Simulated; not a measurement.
# La6Mo4Ge6, r2SCAN: a self-consistent calculation at fixed positions

Program: an electronic-structure code (development build), plane waves with its own PAW datasets. The cell is a known structure type with other elements put in, at an estimated volume. It was generated, and needn't be a real material.

## Input

Lengths are in Å, energies in eV and positions fractional. Keys for the starting density, mixing and convergence are left out.

```yaml
crystal:
  lattice:
    - [0.0, 4.175522, 0.0]
    - [8.768402, -2.087761, 0.0]
    - [1.497406, 0.0, -10.327416]
  atoms:
    - { symbol: La, position: [0.38276, 0.76552, 0.49116] }
    - { symbol: La, position: [0.61724, 0.23448, 0.50884] }
    - { symbol: La, position: [0.68382, 0.36764, 0.85206] }
    - { symbol: La, position: [0.31618, 0.63236, 0.14794] }
    - { symbol: La, position: [0.46772, 0.93544, 0.83106] }
    - { symbol: La, position: [0.53228, 0.06456, 0.16894] }
    - { symbol: Mo, position: [0.77366, 0.54732, 0.6072] }
    - { symbol: Mo, position: [0.22634, 0.45268, 0.3928] }
    - { symbol: Ge, position: [0.0701, 0.1402, 0.95568] }
    - { symbol: Ge, position: [0.9299, 0.8598, 0.04432] }
    - { symbol: Mo, position: [0.299, 0.598, 0.87255] }
    - { symbol: Mo, position: [0.701, 0.402, 0.12745] }
    - { symbol: Ge, position: [0.97609, 0.95218, 0.61666] }
    - { symbol: Ge, position: [0.02391, 0.04782, 0.38334] }
    - { symbol: Ge, position: [0.09574, 0.19148, 0.71862] }
    - { symbol: Ge, position: [0.90426, 0.80852, 0.28138] }
kpoints:
  mp_grid: { grid: [5, 2, 2], shift: [0.0, 0.0, 0.5] }
magnetization:
  spin_polarized: false
scf:
  occupations: { method: fermi_dirac }
  lower_state_search: "off"
hamiltonian:
  pseudopotentials: { kind: paw }
  xc: r2scan
basis:
  ecutwfc: 500
```

## Result

- Free energy: -83268.1579 eV per cell, -5204.2599 eV per atom (its zero depends on the PAW datasets)
- Energy extrapolated to zero smearing: -83267.8387 eV per cell
- Valence electrons: 206
- k-points at the start of the run: 10
- Spin: not polarised

Electrons near each atom are the smooth valence density's integral over a sphere (radii in Å: La 1.40, Mo 1.40, Ge 1.40). The spheres may overlap, only waves up to 11 Å⁻¹ are summed, and the values aren't ionic charges.

| Atom | Electrons |
|---|---|
| La 1 | 8.39 |
| La 2 | 8.39 |
| La 3 | 8.53 |
| La 4 | 8.53 |
| La 5 | 8.39 |
| La 6 | 8.39 |
| Mo 7 | 12.42 |
| Mo 8 | 12.42 |
| Ge 9 | 13.22 |
| Ge 10 | 13.22 |
| Mo 11 | 12.46 |
| Mo 12 | 12.46 |
| Ge 13 | 13.17 |
| Ge 14 | 13.17 |
| Ge 15 | 13.19 |
| Ge 16 | 13.19 |

Long-wave Fourier components of the smooth valence density, as its integral over the cell times exp(-iG·r), in electrons:

| h k l | d, Å | Re | Im |
|---|---|---|---|
| 0 0 1 | 10.327 | 0.08 | 0.00 |
| 0 1 0 | 8.678 | 12.4 | 0.00 |
| 0 1 1 | 7.170 | 13.8 | 0.00 |
| 0 1 -1 | 6.219 | -15.2 | 0.00 |
| 0 0 2 | 5.164 | 7.91 | 0.00 |
| 0 1 2 | 4.747 | 6.04 | 0.00 |
| 0 2 0 | 4.339 | 16.5 | 0.00 |
| 0 2 1 | 4.222 | 7.91 | 0.00 |
| 0 1 -2 | 4.182 | -4.38 | 0.00 |
| 1 0 0 | 4.060 | 32.0 | 0.00 |
| 1 -1 0 | 4.060 | 32.0 | 0.00 |
| 1 0 1 | 3.822 | 0.40 | 0.00 |
| 1 -1 -1 | 3.822 | 0.40 | 0.00 |
| 0 2 -1 | 3.810 | -23.3 | 0.00 |

This state isn't known to be the ground state.
